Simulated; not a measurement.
# Cd8Si8, r2SCAN: a self-consistent calculation at fixed positions

Program: an electronic-structure code (development build), plane waves with its own PAW datasets. The cell is a known structure type with other elements put in, at an estimated volume. It was generated, and needn't be a real material.

## Input

Lengths are in Å, energies in eV and positions fractional. Keys for the starting density, mixing and convergence are left out.

```yaml
crystal:
  lattice:
    - [5.867114, 0.0, 0.0]
    - [0.0, 7.482814, 0.0]
    - [0.0, 0.0, 7.730338]
  atoms:
    - { symbol: Cd, position: [0.456, 0.119, 0.872] }
    - { symbol: Cd, position: [0.044, 0.881, 0.372] }
    - { symbol: Cd, position: [0.956, 0.381, 0.128] }
    - { symbol: Cd, position: [0.544, 0.619, 0.628] }
    - { symbol: Cd, position: [0.544, 0.881, 0.128] }
    - { symbol: Cd, position: [0.956, 0.119, 0.628] }
    - { symbol: Cd, position: [0.044, 0.619, 0.872] }
    - { symbol: Cd, position: [0.456, 0.381, 0.372] }
    - { symbol: Si, position: [0.136, 0.072, 0.108] }
    - { symbol: Si, position: [0.364, 0.928, 0.608] }
    - { symbol: Si, position: [0.636, 0.428, 0.892] }
    - { symbol: Si, position: [0.864, 0.572, 0.392] }
    - { symbol: Si, position: [0.864, 0.928, 0.892] }
    - { symbol: Si, position: [0.636, 0.072, 0.392] }
    - { symbol: Si, position: [0.364, 0.572, 0.108] }
    - { symbol: Si, position: [0.136, 0.428, 0.608] }
kpoints:
  mp_grid: { grid: [3, 3, 3], shift: [0.0, 0.5, 0.5] }
magnetization:
  spin_polarized: false
scf:
  occupations: { method: fermi_dirac, width: 0.1195 }
  lower_state_search: "off"
hamiltonian:
  pseudopotentials: { kind: paw }
  xc: r2scan
basis:
  ecutwfc: 500
```

## Result

- Free energy: -71248.8204 eV per cell, -4453.0513 eV per atom (its zero depends on the PAW datasets)
- Energy extrapolated to zero smearing: -71248.6163 eV per cell
- Valence electrons: 192
- k-points at the start of the run: 8
- Spin: not polarised

Electrons near each atom are the smooth valence density's integral over a sphere (radii in Å: Cd 1.40, Si 1.40). The spheres may overlap, only waves up to 11 Å⁻¹ are summed, and the values aren't ionic charges.

| Atom | Electrons |
|---|---|
| Cd 1 | 18.92 |
| Cd 2 | 18.92 |
| Cd 3 | 18.92 |
| Cd 4 | 18.92 |
| Cd 5 | 18.92 |
| Cd 6 | 18.92 |
| Cd 7 | 18.92 |
| Cd 8 | 18.92 |
| Si 9 | 3.23 |
| Si 10 | 3.23 |
| Si 11 | 3.23 |
| Si 12 | 3.23 |
| Si 13 | 3.23 |
| Si 14 | 3.23 |
| Si 15 | 3.23 |
| Si 16 | 3.23 |

Long-wave Fourier components of the smooth valence density, as its integral over the cell times exp(-iG·r), in electrons:

| h k l | d, Å | Re | Im |
|---|---|---|---|
| 1 1 1 | 3.964 | -54.2 | 0.00 |
| 1 1 -1 | 3.964 | -54.2 | 0.00 |
| 1 -1 1 | 3.964 | -54.2 | 0.00 |
| 1 -1 -1 | 3.964 | -54.2 | 0.00 |
| 0 0 2 | 3.865 | -1.44 | 0.00 |
| 0 2 0 | 3.741 | 17.8 | 0.00 |
| 0 2 1 | 3.368 | 77.4 | 0.00 |
| 0 2 -1 | 3.368 | -77.4 | 0.00 |
| 1 0 2 | 3.228 | 23.2 | 0.00 |
| 1 0 -2 | 3.228 | -23.2 | 0.00 |
| 1 1 2 | 2.964 | -71.9 | 0.00 |
| 1 1 -2 | 2.964 | 71.9 | 0.00 |
| 1 -1 2 | 2.964 | 71.9 | 0.00 |
| 1 -1 -2 | 2.964 | -71.9 | 0.00 |

This state isn't known to be the ground state.
